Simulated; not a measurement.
# Ge2Zn2P4, PBE: a self-consistent calculation at fixed positions

Program: an electronic-structure code (development build), plane waves with its own PAW datasets. The cell is strained, with displaced atoms. It was generated, and needn't be a real material.

## Input

Lengths are in Å, energies in eV and positions fractional. Keys for the starting density, mixing and convergence are left out.

```yaml
crystal:
  lattice:
    - [-0.015631, 5.443151, 0.00791]
    - [5.467472, -0.015631, 0.008806]
    - [2.717243, 2.705966, -5.38962]
  atoms:
    - { symbol: Ge, position: [0.50142, 0.510175, 0.963318] }
    - { symbol: Ge, position: [0.261231, 0.722516, 0.4942] }
    - { symbol: Zn, position: [0.938486, 0.953675, 0.025298] }
    - { symbol: Zn, position: [0.738289, 0.240673, 0.486723] }
    - { symbol: P, position: [0.411599, 0.36529, 0.714298] }
    - { symbol: P, position: [0.655239, 0.107281, 0.222278] }
    - { symbol: P, position: [0.884548, 0.797822, 0.781249] }
    - { symbol: P, position: [0.170271, 0.630498, 0.229877] }
kpoints:
  mp_grid: { grid: [4, 4, 4], shift: [0.5, 0.5, 0.5] }
magnetization:
  spin_polarized: false
scf:
  occupations: { method: methfessel_paxton, width: 0.1282 }
  lower_state_search: "off"
hamiltonian:
  pseudopotentials: { kind: paw }
  xc: pbe
basis:
  ecutwfc: 420
```

## Result

- Free energy: -18250.4406 eV per cell, -2281.3051 eV per atom (its zero depends on the PAW datasets)
- Energy extrapolated to zero smearing: -18250.4406 eV per cell
- Valence electrons: 72
- k-points at the start of the run: 32
- Spin: not polarised

Electrons near each atom are the smooth valence density's integral over a sphere (radii in Å: Ge 1.40, Zn 1.40, P 1.39). The spheres may overlap, only waves up to 11 Å⁻¹ are summed, and the values aren't ionic charges.

| Atom | Electrons |
|---|---|
| Ge 1 | 13.31 |
| Ge 2 | 13.27 |
| Zn 3 | 11.79 |
| Zn 4 | 11.51 |
| P 5 | 4.77 |
| P 6 | 4.86 |
| P 7 | 4.81 |
| P 8 | 4.69 |

Long-wave Fourier components of the smooth valence density, as its integral over the cell times exp(-iG·r), in electrons:

| h k l | d, Å | Re | Im |
|---|---|---|---|
| 0 0 1 | 5.398 | 0.58 | -0.31 |
| 0 1 0 | 4.884 | -4.27 | 6.11 |
| 0 1 1 | 4.871 | 0.08 | -2.38 |
| 1 0 0 | 4.866 | -4.49 | 2.74 |
| 1 0 1 | 4.855 | 0.85 | 2.26 |
| 1 -1 0 | 3.869 | -0.03 | 3.28 |
| 1 1 1 | 3.846 | -1.06 | 1.85 |
| 1 -1 1 | 3.145 | 38.3 | 8.45 |
| 1 -1 -1 | 3.144 | 32.9 | -10.2 |
| 1 1 0 | 3.139 | 35.1 | 14.4 |
| 1 1 2 | 3.126 | 36.1 | 3.17 |
| 0 1 -1 | 3.010 | 0.59 | 6.83 |
| 1 0 -1 | 3.006 | -0.25 | 8.32 |
| 0 1 2 | 3.002 | -1.75 | -2.87 |

This state isn't known to be the ground state.
